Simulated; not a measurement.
# OsO3, r2SCAN: a self-consistent calculation at fixed positions

Program: an electronic-structure code (development build), plane waves with its own PAW datasets. The system is an isolated atom, molecule or cluster in a periodic box.

## Input

Lengths are in Å, energies in eV and positions fractional. Keys for the starting density, mixing and convergence are left out.

```yaml
crystal:
  lattice:
    - [9.867234, 0.0, 0.0]
    - [0.0, 10.713671, 0.0]
    - [0.0, 0.0, 11.306878]
  atoms:
    - { symbol: Os, position: [0.450573318, 0.523806098, 0.503367348] }
    - { symbol: O, position: [0.438529582, 0.43283231, 0.382693976] }
    - { symbol: O, position: [0.454796931, 0.596116579, 0.617306024] }
    - { symbol: O, position: [0.561470418, 0.403883421, 0.558872383] }
kpoints:
  mp_grid: { grid: [1, 1, 1], shift: [0.0, 0.0, 0.0] }
magnetization:
  spin_polarized: false
scf:
  occupations: { method: fermi_dirac, width: 0.0579 }
  lower_state_search: "off"
hamiltonian:
  pseudopotentials: { kind: paw }
  xc: r2scan
basis:
  ecutwfc: 500
```

## Result

- Free energy: -13092.3994 eV per cell, -3273.0999 eV per atom (its zero depends on the PAW datasets)
- Energy extrapolated to zero smearing: -13092.3992 eV per cell
- Valence electrons: 34
- k-points at the start of the run: 1
- Spin: not polarised

Electrons near each atom are the smooth valence density's integral over a sphere (radii in Å: Os 1.40, O 0.95). The spheres may overlap, only waves up to 11 Å⁻¹ are summed, and the values aren't ionic charges.

| Atom | Electrons |
|---|---|
| Os 1 | 17.15 |
| O 2 | 5.76 |
| O 3 | 6.16 |
| O 4 | 5.51 |

Long-wave Fourier components of the smooth valence density, as its integral over the cell times exp(-iG·r), in electrons:

| h k l | d, Å | Re | Im |
|---|---|---|---|
| 0 0 1 | 11.307 | -29.2 | 2.43 |
| 0 1 0 | 10.714 | -29.9 | -0.40 |
| 1 0 0 | 9.867 | -30.7 | -6.07 |
| 0 1 1 | 7.777 | 23.1 | -1.21 |
| 0 1 -1 | 7.777 | 28.7 | 2.06 |
| 1 0 1 | 7.434 | 25.3 | 2.66 |
| 1 0 -1 | 7.434 | 27.5 | 7.28 |
| 1 1 0 | 7.258 | 28.8 | 5.89 |
| 1 -1 0 | 7.258 | 25.3 | 5.51 |
| 1 1 1 | 6.108 | -21.5 | -1.73 |
| 1 1 -1 | 6.108 | -28.6 | -8.26 |
| 1 -1 1 | 6.108 | -23.3 | -4.63 |
| 1 -1 -1 | 6.108 | -20.2 | -4.37 |
| 0 0 2 | 5.653 | 18.0 | -4.27 |

This state isn't known to be the ground state.
